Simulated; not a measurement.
# O6NaYRb2, PBE: a self-consistent calculation at fixed positions

Program: an electronic-structure code (development build), plane waves with its own PAW datasets. The cell is a known structure type with other elements put in, at an estimated volume. It was generated, and needn't be a real material.

## Input

Lengths are in Å, energies in eV and positions fractional. Keys for the starting density, mixing and convergence are left out.

```yaml
crystal:
  lattice:
    - [0.0, 4.342869, 4.342869]
    - [4.342869, 0.0, 4.342869]
    - [4.342869, 4.342869, 0.0]
  atoms:
    - { symbol: O, position: [0.756, 0.244, 0.244] }
    - { symbol: O, position: [0.244, 0.756, 0.244] }
    - { symbol: O, position: [0.244, 0.756, 0.756] }
    - { symbol: O, position: [0.756, 0.244, 0.756] }
    - { symbol: O, position: [0.244, 0.244, 0.756] }
    - { symbol: O, position: [0.756, 0.756, 0.244] }
    - { symbol: Na, position: [0.5, 0.5, 0.5] }
    - { symbol: "Y", position: [0.0, 0.0, 0.0] }
    - { symbol: Rb, position: [0.25, 0.25, 0.25] }
    - { symbol: Rb, position: [0.75, 0.75, 0.75] }
kpoints:
  mp_grid: { grid: [4, 4, 4], shift: [0.0, 0.0, 0.0] }
magnetization:
  spin_polarized: false
scf:
  occupations: { method: fermi_dirac }
  lower_state_search: "off"
hamiltonian:
  pseudopotentials: { kind: paw }
  xc: pbe
basis:
  ecutwfc: 420
```

## Result

- Free energy: -15267.2935 eV per cell, -1526.7293 eV per atom (its zero depends on the PAW datasets)
- Energy extrapolated to zero smearing: -15266.9851 eV per cell
- Valence electrons: 74
- k-points at the start of the run: 8
- Spin: not polarised

Electrons near each atom are the smooth valence density's integral over a sphere (radii in Å: O 0.95, Na 1.40, Y 1.40, Rb 1.40). The spheres may overlap, only waves up to 11 Å⁻¹ are summed, and the values aren't ionic charges.

| Atom | Electrons |
|---|---|
| O 1 | 5.41 |
| O 2 | 5.41 |
| O 3 | 5.41 |
| O 4 | 5.41 |
| O 5 | 5.41 |
| O 6 | 5.41 |
| Na 7 | 8.71 |
| Y 8 | 9.58 |
| Rb 9 | 7.48 |
| Rb 10 | 7.48 |

Long-wave Fourier components of the smooth valence density, as its integral over the cell times exp(-iG·r), in electrons:

| h k l | d, Å | Re | Im |
|---|---|---|---|
| 0 1 0 | 5.015 | 1.40 | 0.00 |
| 1 0 0 | 5.015 | 1.40 | 0.00 |
| 1 1 1 | 5.015 | 1.40 | 0.00 |
| 0 0 1 | 5.015 | 1.40 | 0.00 |
| 0 1 1 | 4.343 | 13.5 | 0.00 |
| 1 0 1 | 4.343 | 13.5 | 0.00 |
| 1 1 0 | 4.343 | 13.5 | 0.00 |
| 1 1 2 | 3.071 | 11.9 | 0.00 |
| 1 -1 0 | 3.071 | 11.9 | 0.00 |
| 0 1 -1 | 3.071 | 11.9 | 0.00 |
| 1 0 -1 | 3.071 | 11.9 | 0.00 |
| 1 2 1 | 3.071 | 11.9 | 0.00 |
| 2 1 1 | 3.071 | 11.9 | 0.00 |
| 0 1 2 | 2.619 | -2.07 | 0.00 |

This state isn't known to be the ground state.
